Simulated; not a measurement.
# H4Ti2Fe2, PBE: a self-consistent calculation at fixed positions

Program: an electronic-structure code (development build), plane waves with its own PAW datasets. The cell is strained, with displaced atoms. It was generated, and needn't be a real material.

## Input

Lengths are in Å, energies in eV and positions fractional. Keys for the starting density, mixing and convergence are left out.

```yaml
crystal:
  lattice:
    - [4.839359, -0.086265, 0.067764]
    - [-0.677987, 4.7988, -0.046607]
    - [0.040805, -0.023299, 2.850572]
  atoms:
    - { symbol: H, position: [0.005208, 0.012065, 0.036131] }
    - { symbol: Ti, position: [0.254856, 0.21228, 0.493362] }
    - { symbol: Ti, position: [0.753383, 0.80488, 0.514861] }
    - { symbol: H, position: [0.517401, 0.005832, 0.996353] }
    - { symbol: H, position: [0.994787, 0.504882, 0.509779] }
    - { symbol: H, position: [0.524666, 0.478532, 0.959904] }
    - { symbol: Fe, position: [0.211479, 0.756187, 0.008777] }
    - { symbol: Fe, position: [0.789288, 0.259946, 0.065695] }
kpoints:
  mp_grid: { grid: [4, 4, 6], shift: [0.0, 0.0, 0.0] }
magnetization:
  spin_polarized: false
scf:
  occupations: { method: fermi_dirac }
  lower_state_search: "off"
hamiltonian:
  pseudopotentials: { kind: paw }
  xc: pbe
basis:
  ecutwfc: 420
```

## Result

- Free energy: -14025.0708 eV per cell, -1753.1338 eV per atom (its zero depends on the PAW datasets)
- Energy extrapolated to zero smearing: -14024.9714 eV per cell
- Valence electrons: 60
- k-points at the start of the run: 52
- Spin: not polarised

Electrons near each atom are the smooth valence density's integral over a sphere (radii in Å: H 0.66, Ti 1.40, Fe 1.40). The spheres may overlap, only waves up to 11 Å⁻¹ are summed, and the values aren't ionic charges.

| Atom | Electrons |
|---|---|
| H 1 | 0.77 |
| Ti 2 | 11.08 |
| Ti 3 | 11.10 |
| H 4 | 0.72 |
| H 5 | 0.65 |
| H 6 | 0.64 |
| Fe 7 | 15.94 |
| Fe 8 | 16.09 |

Long-wave Fourier components of the smooth valence density, as its integral over the cell times exp(-iG·r), in electrons:

| h k l | d, Å | Re | Im |
|---|---|---|---|
| 0 1 0 | 4.785 | 5.26 | -0.47 |
| 1 0 0 | 4.779 | 6.70 | 0.21 |
| 1 -1 0 | 3.683 | -8.63 | -0.93 |
| 1 1 0 | 3.143 | 8.37 | -0.04 |
| 0 0 1 | 2.849 | 8.56 | -4.68 |
| 1 0 1 | 2.475 | 6.20 | -2.06 |
| 0 1 -1 | 2.465 | 1.69 | 0.83 |
| 0 1 1 | 2.432 | -6.77 | 0.94 |
| 1 0 -1 | 2.420 | 1.12 | 0.66 |
| 0 2 0 | 2.393 | -27.3 | 3.06 |
| 2 0 0 | 2.389 | -27.1 | 0.41 |
| 1 -1 1 | 2.289 | -27.0 | 3.08 |
| 1 -2 0 | 2.288 | 1.99 | 0.44 |
| 2 -1 0 | 2.286 | -12.0 | -0.33 |

This state isn't known to be the ground state.
